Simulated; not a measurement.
# Cl6Ir2, r2SCAN: a self-consistent calculation at fixed positions

Program: an electronic-structure code (development build), plane waves with its own PAW datasets. The cell is a known structure type with other elements put in, then strained and with its atoms displaced. It was generated, and needn't be a real material.

## Input

Lengths are in Å, energies in eV and positions fractional. Keys for the starting density, mixing and convergence are left out.

```yaml
crystal:
  lattice:
    - [6.000584, -0.001172, -0.006986]
    - [3.001313, -5.234691, -0.0127]
    - [1.942743, -0.01045, -5.737418]
  atoms:
    - { symbol: Cl, position: [0.40422, 0.646723, 0.219828] }
    - { symbol: Cl, position: [0.859108, 0.69388, 0.736818] }
    - { symbol: Cl, position: [0.562785, 0.321525, 0.788118] }
    - { symbol: Cl, position: [0.031581, 0.334929, 0.213801] }
    - { symbol: Ir, position: [0.1294, 0.676628, 0.956766] }
    - { symbol: Ir, position: [0.789454, 0.353036, 0.018404] }
    - { symbol: Cl, position: [0.237556, 0.056511, 0.758493] }
    - { symbol: Cl, position: [0.793586, 0.88781, 0.201802] }
kpoints:
  mp_grid: { grid: [4, 4, 3], shift: [0.5, 0.0, 0.0] }
magnetization:
  spin_polarized: false
scf:
  occupations: { method: fermi_dirac }
  lower_state_search: "off"
hamiltonian:
  pseudopotentials: { kind: paw }
  xc: r2scan
basis:
  ecutwfc: 500
```

## Result

- Free energy: -30400.3216 eV per cell, -3800.0402 eV per atom (its zero depends on the PAW datasets)
- Energy extrapolated to zero smearing: -30400.3067 eV per cell
- Valence electrons: 76
- k-points at the start of the run: 24
- Spin: not polarised

Electrons near each atom are the smooth valence density's integral over a sphere (radii in Å: Cl 1.28, Ir 1.40). The spheres may overlap, only waves up to 11 Å⁻¹ are summed, and the values aren't ionic charges.

| Atom | Electrons |
|---|---|
| Cl 1 | 6.35 |
| Cl 2 | 6.20 |
| Cl 3 | 6.33 |
| Cl 4 | 6.43 |
| Ir 5 | 16.14 |
| Ir 6 | 16.20 |
| Cl 7 | 6.16 |
| Cl 8 | 6.57 |

Long-wave Fourier components of the smooth valence density, as the integral over the cell of the density times exp(-iG·r), in electrons:

| h k l | d, Å | Re | Im |
|---|---|---|---|
| 0 0 1 | 5.735 | 33.4 | 2.58 |
| 0 1 0 | 5.234 | -15.6 | 2.83 |
| 1 0 0 | 4.995 | 13.8 | 5.25 |
| 1 1 0 | 4.992 | 9.95 | 1.47 |
| 1 1 1 | 4.443 | 7.73 | 0.70 |
| 1 0 1 | 4.435 | 15.1 | 3.04 |
| 0 1 1 | 3.873 | -12.4 | 2.00 |
| 0 1 -1 | 3.859 | -12.3 | -1.72 |
| 1 0 -1 | 3.331 | 5.78 | 3.95 |
| 1 1 -1 | 3.326 | 15.1 | 3.11 |
| 1 -1 0 | 2.974 | -13.2 | -7.69 |
| 1 2 0 | 2.972 | -25.9 | -2.94 |
| 2 1 1 | 2.951 | 12.8 | 7.91 |
| 0 0 2 | 2.868 | -0.32 | -0.52 |

This state isn't known to be the ground state.
